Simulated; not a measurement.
# IrN6C6H3, a composed functional: a self-consistent calculation at fixed positions

Program: an electronic-structure code (development build), plane waves with its own PAW datasets. The cell is a known structure type with other elements put in, at an estimated volume. It was generated, and needn't be a real material.

## Input

Lengths are in Å, energies in eV and positions fractional. Keys for the starting density, mixing and convergence are left out.

```yaml
crystal:
  lattice:
    - [6.46527487, 0.0, 0.0]
    - [-3.23263693, 5.5990925, 0.0]
    - [0.0, 0.0, 5.76640765]
  atoms:
    - { symbol: Ir, position: [0.0, 0.0, 0.0] }
    - { symbol: "N", position: [0.37647, 0.0, 0.32137] }
    - { symbol: "N", position: [0.0, 0.37647, 0.32137] }
    - { symbol: "N", position: [0.62353, 0.62353, 0.32137] }
    - { symbol: "N", position: [0.0, 0.62353, 0.67863] }
    - { symbol: "N", position: [0.62353, 0.0, 0.67863] }
    - { symbol: "N", position: [0.37647, 0.37647, 0.67863] }
    - { symbol: C, position: [0.23758, 0.0, 0.19419] }
    - { symbol: C, position: [0.0, 0.23758, 0.19419] }
    - { symbol: C, position: [0.76242, 0.76242, 0.19419] }
    - { symbol: C, position: [0.0, 0.76242, 0.80581] }
    - { symbol: C, position: [0.76242, 0.0, 0.80581] }
    - { symbol: C, position: [0.23758, 0.23758, 0.80581] }
    - { symbol: H, position: [0.5, 0.0, 0.5] }
    - { symbol: H, position: [0.0, 0.5, 0.5] }
    - { symbol: H, position: [0.5, 0.5, 0.5] }
kpoints:
  mp_grid: { grid: [3, 3, 3], shift: [0.0, 0.0, 0.5] }
magnetization:
  spin_polarized: false
scf:
  occupations: { method: fermi_dirac }
  lower_state_search: "off"
hamiltonian:
  pseudopotentials: { kind: paw }
  xc:
    exchange: { pbe: { weight: 1.0, kappa: 1.008, mu: 0.1494 } }
    correlation: { pbe: { weight: 1.0, beta: 0.0858 } }
basis:
  ecutwfc: 420
```

## Result

- Free energy: -15615.3099 eV per cell, -975.9569 eV per atom (its zero depends on the PAW datasets)
- Energy extrapolated to zero smearing: -15615.3099 eV per cell
- Valence electrons: 74
- k-points at the start of the run: 7
- Spin: not polarised

Electrons near each atom are the smooth valence density's integral over a sphere (radii in Å: Ir 1.40, N 1.02, C 1.06, H 0.66). The spheres may overlap, only waves up to 11 Å⁻¹ are summed, and the values aren't ionic charges.

| Atom | Electrons |
|---|---|
| Ir 1 | 17.64 |
| N 2 | 5.39 |
| N 3 | 5.39 |
| N 4 | 5.39 |
| N 5 | 5.39 |
| N 6 | 5.39 |
| N 7 | 5.39 |
| C 8 | 4.80 |
| C 9 | 4.80 |
| C 10 | 4.80 |
| C 11 | 4.80 |
| C 12 | 4.80 |
| C 13 | 4.80 |
| H 14 | 0.67 |
| H 15 | 0.67 |
| H 16 | 0.67 |

Long-wave Fourier components of the smooth valence density, as its integral over the cell times exp(-iG·r), in electrons:

| h k l | d, Å | Re | Im |
|---|---|---|---|
| 0 0 1 | 5.766 | 7.32 | 0.00 |
| 0 1 0 | 5.599 | 17.4 | 0.00 |
| 1 0 0 | 5.599 | 17.4 | 0.00 |
| 1 -1 0 | 5.599 | 17.4 | 0.00 |
| 0 1 1 | 4.017 | 16.7 | 0.00 |
| 0 1 -1 | 4.017 | 16.7 | 0.00 |
| 1 0 1 | 4.017 | 16.7 | 0.00 |
| 1 0 -1 | 4.017 | 16.7 | 0.00 |
| 1 -1 1 | 4.017 | 16.7 | 0.00 |
| 1 -1 -1 | 4.017 | 16.7 | 0.00 |
| 1 -2 0 | 3.233 | -3.94 | 0.00 |
| 1 1 0 | 3.233 | -3.94 | 0.00 |
| 2 -1 0 | 3.233 | -3.94 | 0.00 |
| 0 0 2 | 2.883 | -11.1 | 0.00 |

This state isn't known to be the ground state.
